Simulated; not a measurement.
# Bi2YIO4, PBE: a self-consistent calculation at fixed positions

Program: an electronic-structure code (development build), plane waves with its own PAW datasets. The cell is strained, with displaced atoms. It was generated, and needn't be a real material.

## Input

Lengths are in Å, energies in eV and positions fractional. Keys for the starting density, mixing and convergence are left out.

```yaml
crystal:
  lattice:
    - [3.893417, -0.101155, -0.095388]
    - [-0.101155, 3.871663, -0.136154]
    - [-0.233765, -0.33367, 9.634274]
  atoms:
    - { symbol: Bi, position: [0.545655, 0.507421, 0.732005] }
    - { symbol: Bi, position: [0.510767, 0.519798, 0.287462] }
    - { symbol: "Y", position: [0.020659, 0.961007, 0.988816] }
    - { symbol: I, position: [0.922872, 0.969365, 0.513019] }
    - { symbol: O, position: [0.465118, 0.978581, 0.858232] }
    - { symbol: O, position: [0.941873, 0.482385, 0.840651] }
    - { symbol: O, position: [0.448481, 0.995247, 0.130788] }
    - { symbol: O, position: [0.017989, 0.471918, 0.138072] }
kpoints:
  mp_grid: { grid: [5, 5, 2], shift: [0.5, 0.0, 0.0] }
magnetization:
  spin_polarized: false
scf:
  occupations: { method: fermi_dirac }
  lower_state_search: "off"
hamiltonian:
  pseudopotentials: { kind: paw }
  xc: pbe
basis:
  ecutwfc: 420
```

## Result

- Free energy: -38426.7718 eV per cell, -4803.3465 eV per atom (its zero depends on the PAW datasets)
- Energy extrapolated to zero smearing: -38426.7717 eV per cell
- Valence electrons: 82
- k-points at the start of the run: 26
- Spin: not polarised

Electrons near each atom are the smooth valence density's integral over a sphere (radii in Å: Bi 1.40, Y 1.40, I 1.40, O 0.95). The spheres may overlap, only waves up to 11 Å⁻¹ are summed, and the values aren't ionic charges.

| Atom | Electrons |
|---|---|
| Bi 1 | 13.16 |
| Bi 2 | 12.57 |
| Y 3 | 9.06 |
| I 4 | 15.17 |
| O 5 | 5.70 |
| O 6 | 5.85 |
| O 7 | 5.61 |
| O 8 | 5.59 |

Long-wave Fourier components of the smooth valence density, as the integral over the cell of the density times exp(-iG·r), in electrons:

| h k l | d, Å | Re | Im |
|---|---|---|---|
| 0 0 1 | 9.607 | 3.96 | 3.01 |
| 0 0 2 | 4.804 | -4.41 | 0.76 |
| 1 0 0 | 3.886 | -1.64 | 6.71 |
| 0 1 0 | 3.860 | -0.82 | 4.99 |
| 0 1 -1 | 3.674 | -1.06 | -2.20 |
| 1 0 -1 | 3.668 | 3.30 | -9.13 |
| 1 0 1 | 3.539 | -5.79 | -6.51 |
| 0 1 1 | 3.496 | -1.49 | -0.50 |
| 0 0 3 | 3.202 | -13.2 | -0.35 |
| 0 1 -2 | 3.120 | 33.0 | 4.80 |
| 1 0 -2 | 3.100 | 29.3 | 4.45 |
| 1 0 2 | 2.948 | 25.1 | -1.92 |
| 0 1 2 | 2.909 | 28.8 | -0.21 |
| 1 -1 0 | 2.817 | 11.3 | -1.86 |

This state isn't known to be the ground state.
